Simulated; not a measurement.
# O12V4B4, PBE +U: a self-consistent calculation at fixed positions

Program: an electronic-structure code (development build), plane waves with its own PAW datasets. The cell matches entry 7209472 of the Crystallography Open Database, at 0.974 times its volume per atom.

## Input

Lengths are in Å, energies in eV and positions fractional. Keys for the starting density, mixing and convergence are left out.

```yaml
crystal:
  lattice:
    - [4.58037655, 2.64447253, 9.58887218]
    - [-2.29018827, 1.32223626, 4.79443609]
    - [0.0, -2.64448244, 4.79443609]
  atoms:
    - { symbol: O, position: [0.47485, 0.25, 0.5503] }
    - { symbol: O, position: [0.97485, 0.25, 0.5503] }
    - { symbol: O, position: [0.27515, 0.9497, 0.25] }
    - { symbol: O, position: [0.77515, 0.9497, 0.25] }
    - { symbol: O, position: [0.125, 0.5503, 0.9497] }
    - { symbol: O, position: [0.625, 0.5503, 0.9497] }
    - { symbol: O, position: [0.02515, 0.75, 0.4497] }
    - { symbol: O, position: [0.52515, 0.75, 0.4497] }
    - { symbol: O, position: [0.22485, 0.0503, 0.75] }
    - { symbol: O, position: [0.72485, 0.0503, 0.75] }
    - { symbol: O, position: [0.375, 0.4497, 0.0503] }
    - { symbol: O, position: [0.875, 0.4497, 0.0503] }
    - { symbol: V, position: [0.0, 0.0, 0.0] }
    - { symbol: V, position: [0.5, 0.0, 0.0] }
    - { symbol: V, position: [0.25, 0.5, 0.5] }
    - { symbol: V, position: [0.75, 0.5, 0.5] }
    - { symbol: B, position: [0.125, 0.25, 0.25] }
    - { symbol: B, position: [0.625, 0.25, 0.25] }
    - { symbol: B, position: [0.375, 0.75, 0.75] }
    - { symbol: B, position: [0.875, 0.75, 0.75] }
kpoints:
  mp_grid: { grid: [3, 5, 5], shift: [0.5, 0.0, 0.0] }
magnetization:
  spin_polarized: true
scf:
  occupations: { method: fermi_dirac }
hamiltonian:
  pseudopotentials: { kind: paw }
  xc: pbe
  hubbard:
    projectors: all-electron-ortho-atomic
    sites: [{ species: V, l: d, u_eff: 3.01 }]
basis:
  ecutwfc: 420
```

## Result

- Free energy: -19091.8816 eV per cell, -954.5941 eV per atom (its zero depends on the PAW datasets)
- Energy extrapolated to zero smearing: -19091.8816 eV per cell
- Valence electrons: 136
- k-points at the start of the run: 24
- Spin: collinear
- Total spin moment of the cell: about 8.0 μB

Electrons near each atom are the smooth valence density's integral over a sphere (radii in Å: O 0.95, V 1.40, B 1.15). The spheres may overlap, only waves up to 11 Å⁻¹ are summed, and the values aren't ionic charges. The spin moments are the program's own, from other spheres that don't overlap.

| Atom | Electrons | Spin moment, μB |
|---|---|---|
| O 1 | 5.95 | -0.01 |
| O 2 | 5.95 | -0.01 |
| O 3 | 5.95 | -0.01 |
| O 4 | 5.95 | -0.01 |
| O 5 | 5.95 | -0.01 |
| O 6 | 5.95 | -0.01 |
| O 7 | 5.95 | -0.01 |
| O 8 | 5.95 | -0.01 |
| O 9 | 5.95 | -0.01 |
| O 10 | 5.95 | -0.01 |
| O 11 | 5.95 | -0.01 |
| O 12 | 5.95 | -0.01 |
| V 13 | 12.73 | 1.57 |
| V 14 | 12.73 | 1.57 |
| V 15 | 12.73 | 1.57 |
| V 16 | 12.73 | 1.57 |
| B 17 | 5.35 | 0.01 |
| B 18 | 5.35 | 0.01 |
| B 19 | 5.35 | 0.01 |
| B 20 | 5.35 | 0.01 |

Long-wave Fourier components of the smooth valence density, as its integral over the cell times exp(-iG·r), in electrons:

| h k l | d, Å | Re | Im |
|---|---|---|---|
| 0 1 1 | 3.473 | 22.9 | 0.00 |
| 2 0 1 | 3.473 | 22.9 | 0.00 |
| 2 1 0 | 3.473 | 22.9 | 0.00 |
| 2 1 2 | 2.664 | 40.4 | 0.00 |
| 2 2 1 | 2.664 | 40.4 | 0.00 |
| 4 1 1 | 2.664 | 40.4 | 0.00 |
| 4 2 2 | 2.397 | -20.9 | 0.00 |
| 2 -1 0 | 2.290 | 8.20 | 0.00 |
| 2 0 -1 | 2.290 | 8.20 | 0.00 |
| 0 1 -1 | 2.290 | 8.20 | 0.00 |
| 0 2 1 | 2.067 | 31.9 | 0.00 |
| 0 1 2 | 2.067 | -31.9 | 0.00 |
| 4 0 1 | 2.067 | -31.9 | 0.00 |
| 4 1 0 | 2.067 | 31.9 | 0.00 |

This state isn't known to be the ground state.
